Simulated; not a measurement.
# Ti3O12Sr4, PBE +U: a self-consistent calculation at fixed positions

Program: an electronic-structure code (development build), plane waves with its own PAW datasets. The cell is a crystal's, with a point defect. It was generated, and needn't be a real material.

## Input

Lengths are in Å, energies in eV and positions fractional. Keys for the starting density, mixing and convergence are left out.

```yaml
crystal:
  lattice:
    - [3.92846664, 3.92846664, 0.0]
    - [-3.92846664, 3.92846664, 0.0]
    - [0.0, 0.0, 7.85693328]
  atoms:
    - { symbol: Ti, position: [0.0, 0.0, 0.5] }
    - { symbol: Ti, position: [0.5, 0.5, 0.0] }
    - { symbol: Ti, position: [0.5, 0.5, 0.5] }
    - { symbol: O, position: [0.257071692, 0.742928308, 0.0], spin: 1.0 }
    - { symbol: O, position: [0.25, 0.75, 0.5] }
    - { symbol: O, position: [0.742928308, 0.257071692, 0.0] }
    - { symbol: O, position: [0.75, 0.25, 0.5] }
    - { symbol: O, position: [0.257071692, 0.257071692, 0.0] }
    - { symbol: O, position: [0.25, 0.25, 0.5] }
    - { symbol: O, position: [0.742928308, 0.742928308, 0.0] }
    - { symbol: O, position: [0.75, 0.75, 0.5] }
    - { symbol: O, position: [0.0, 0.0, 0.257071692], spin: 1.0 }
    - { symbol: O, position: [0.0, 0.0, 0.742928308], spin: 1.0 }
    - { symbol: O, position: [0.5, 0.5, 0.25] }
    - { symbol: O, position: [0.5, 0.5, 0.75] }
    - { symbol: Sr, position: [0.5, 0.0, 0.25] }
    - { symbol: Sr, position: [0.5, 0.0, 0.75] }
    - { symbol: Sr, position: [0.0, 0.5, 0.25] }
    - { symbol: Sr, position: [0.0, 0.5, 0.75] }
kpoints:
  mp_grid: { grid: [3, 3, 3], shift: [0.0, 0.0, 0.5] }
magnetization:
  spin_polarized: true
scf:
  occupations: { method: fermi_dirac, width: 0.0395 }
hamiltonian:
  pseudopotentials: { kind: paw }
  xc: pbe
  hubbard:
    projectors: all-electron-ortho-atomic
    sites: [{ species: O, l: p, u_eff: 6.82 }]
basis:
  ecutwfc: 420
total_charge: -1
```

## Result

- Free energy: -28466.7872 eV per cell, -1498.2520 eV per atom (its zero depends on the PAW datasets)
- Energy extrapolated to zero smearing: -28466.7872 eV per cell
- Valence electrons: 149
- k-points at the start of the run: 8
- Spin: collinear
- Total spin moment of the cell: about -1.0 μB

Electrons near each atom are the smooth valence density's integral over a sphere (radii in Å: Ti 1.40, O 0.95, Sr 1.40). The spheres may overlap, only waves up to 11 Å⁻¹ are summed, and the values aren't ionic charges. The spin moments are the program's own, from other spheres that don't overlap.

| Atom | Electrons | Spin moment, μB |
|---|---|---|
| Ti 1 | 12.02 | -0.17 |
| Ti 2 | 12.32 | 0.10 |
| Ti 3 | 11.84 | 0.00 |
| O 4 | 5.71 | -0.15 |
| O 5 | 5.84 | 0.01 |
| O 6 | 5.71 | -0.15 |
| O 7 | 5.84 | 0.01 |
| O 8 | 5.53 | -0.72 |
| O 9 | 5.84 | 0.00 |
| O 10 | 5.53 | -0.72 |
| O 11 | 5.84 | 0.00 |
| O 12 | 5.60 | 0.50 |
| O 13 | 5.60 | 0.50 |
| O 14 | 5.84 | 0.00 |
| O 15 | 5.84 | 0.00 |
| Sr 16 | 8.02 | 0.00 |
| Sr 17 | 8.02 | 0.00 |
| Sr 18 | 8.02 | 0.00 |
| Sr 19 | 8.02 | 0.00 |

Long-wave Fourier components of the smooth valence density, as its integral over the cell times exp(-iG·r), in electrons:

| h k l | d, Å | Re | Im |
|---|---|---|---|
| 0 0 1 | 7.857 | -11.3 | 0.00 |
| 0 1 0 | 5.556 | -10.8 | 0.00 |
| 1 0 0 | 5.556 | -10.8 | 0.00 |
| 0 1 1 | 4.536 | -10.5 | 0.00 |
| 0 1 -1 | 4.536 | -10.5 | 0.00 |
| 1 0 1 | 4.536 | -10.5 | 0.00 |
| 1 0 -1 | 4.536 | -10.5 | 0.00 |
| 1 1 0 | 3.929 | 22.7 | 0.00 |
| 0 0 2 | 3.929 | 21.9 | 0.00 |
| 1 -1 0 | 3.929 | 21.8 | 0.00 |
| 1 1 1 | 3.514 | -7.62 | 0.00 |
| 1 1 -1 | 3.514 | -7.62 | 0.00 |
| 1 -1 1 | 3.514 | -8.45 | 0.00 |
| 1 -1 -1 | 3.514 | -8.45 | 0.00 |

This state isn't known to be the ground state.
